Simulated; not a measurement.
# I2Li2O4H8, PBE: a self-consistent calculation at fixed positions

Program: an electronic-structure code (development build), plane waves with its own PAW datasets. The cell is strained, with displaced atoms. It was generated, and needn't be a real material.

## Input

Lengths are in Å, energies in eV and positions fractional. Keys for the starting density, mixing and convergence are left out.

```yaml
crystal:
  lattice:
    - [5.63365, -0.029398, -0.003229]
    - [2.725214, 6.466548, -0.043833]
    - [1.140712, 3.131235, 6.261813]
  atoms:
    - { symbol: I, position: [0.238326, 0.127435, 0.22625] }
    - { symbol: I, position: [0.727552, 0.866947, 0.788885] }
    - { symbol: Li, position: [0.292406, 0.411503, 0.48765] }
    - { symbol: Li, position: [0.729094, 0.587462, 0.528782] }
    - { symbol: O, position: [0.997666, 0.711932, 0.30313] }
    - { symbol: O, position: [0.037176, 0.283342, 0.690047] }
    - { symbol: O, position: [0.598701, 0.469406, 0.30255] }
    - { symbol: O, position: [0.400148, 0.510588, 0.697094] }
    - { symbol: H, position: [0.978484, 0.724741, 0.155934] }
    - { symbol: H, position: [0.01518, 0.31113, 0.829667] }
    - { symbol: H, position: [0.050527, 0.805882, 0.300859] }
    - { symbol: H, position: [0.917431, 0.18617, 0.71613] }
    - { symbol: H, position: [0.564181, 0.628201, 0.180679] }
    - { symbol: H, position: [0.427346, 0.36013, 0.828239] }
    - { symbol: H, position: [0.714013, 0.357234, 0.279565] }
    - { symbol: H, position: [0.27001, 0.635527, 0.724928] }
kpoints:
  mp_grid: { grid: [4, 3, 3], shift: [0.0, 0.5, 0.5] }
magnetization:
  spin_polarized: false
scf:
  occupations: { method: fermi_dirac }
  lower_state_search: "off"
hamiltonian:
  pseudopotentials: { kind: paw }
  xc: pbe
basis:
  ecutwfc: 420
```

## Result

- Free energy: -17837.6559 eV per cell, -1114.8535 eV per atom (its zero depends on the PAW datasets)
- Energy extrapolated to zero smearing: -17837.6559 eV per cell
- Valence electrons: 72
- k-points at the start of the run: 19
- Spin: not polarised

Electrons near each atom are the smooth valence density's integral over a sphere (radii in Å: I 1.40, Li 1.40, O 0.95, H 0.66). The spheres may overlap, only waves up to 11 Å⁻¹ are summed, and the values aren't ionic charges.

| Atom | Electrons |
|---|---|
| I 1 | 15.12 |
| I 2 | 15.11 |
| Li 3 | 3.03 |
| Li 4 | 2.76 |
| O 5 | 6.12 |
| O 6 | 5.84 |
| O 7 | 6.06 |
| O 8 | 5.96 |
| H 9 | 0.89 |
| H 10 | 0.81 |
| H 11 | 1.55 |
| H 12 | 0.81 |
| H 13 | 0.93 |
| H 14 | 0.94 |
| H 15 | 1.32 |
| H 16 | 0.99 |

Long-wave Fourier components of the smooth valence density, as its integral over the cell times exp(-iG·r), in electrons:

| h k l | d, Å | Re | Im |
|---|---|---|---|
| 0 0 1 | 6.283 | -5.92 | -0.14 |
| 0 1 0 | 5.813 | 0.40 | -0.43 |
| 0 1 1 | 5.706 | 2.02 | 0.79 |
| 1 0 0 | 5.201 | 1.27 | -1.21 |
| 1 1 0 | 4.817 | -14.1 | -1.19 |
| 1 1 1 | 4.677 | -16.8 | -3.34 |
| 1 0 -1 | 4.055 | 16.3 | 4.25 |
| 1 0 1 | 3.960 | -16.9 | -1.21 |
| 0 1 -1 | 3.555 | 17.2 | 1.81 |
| 0 1 2 | 3.481 | -17.4 | 2.12 |
| 1 2 1 | 3.394 | -0.44 | 1.51 |
| 1 -1 -1 | 3.340 | 31.2 | 1.24 |
| 1 -1 0 | 3.333 | 24.4 | 0.78 |
| 1 1 -1 | 3.312 | 5.29 | 2.91 |

This state isn't known to be the ground state.
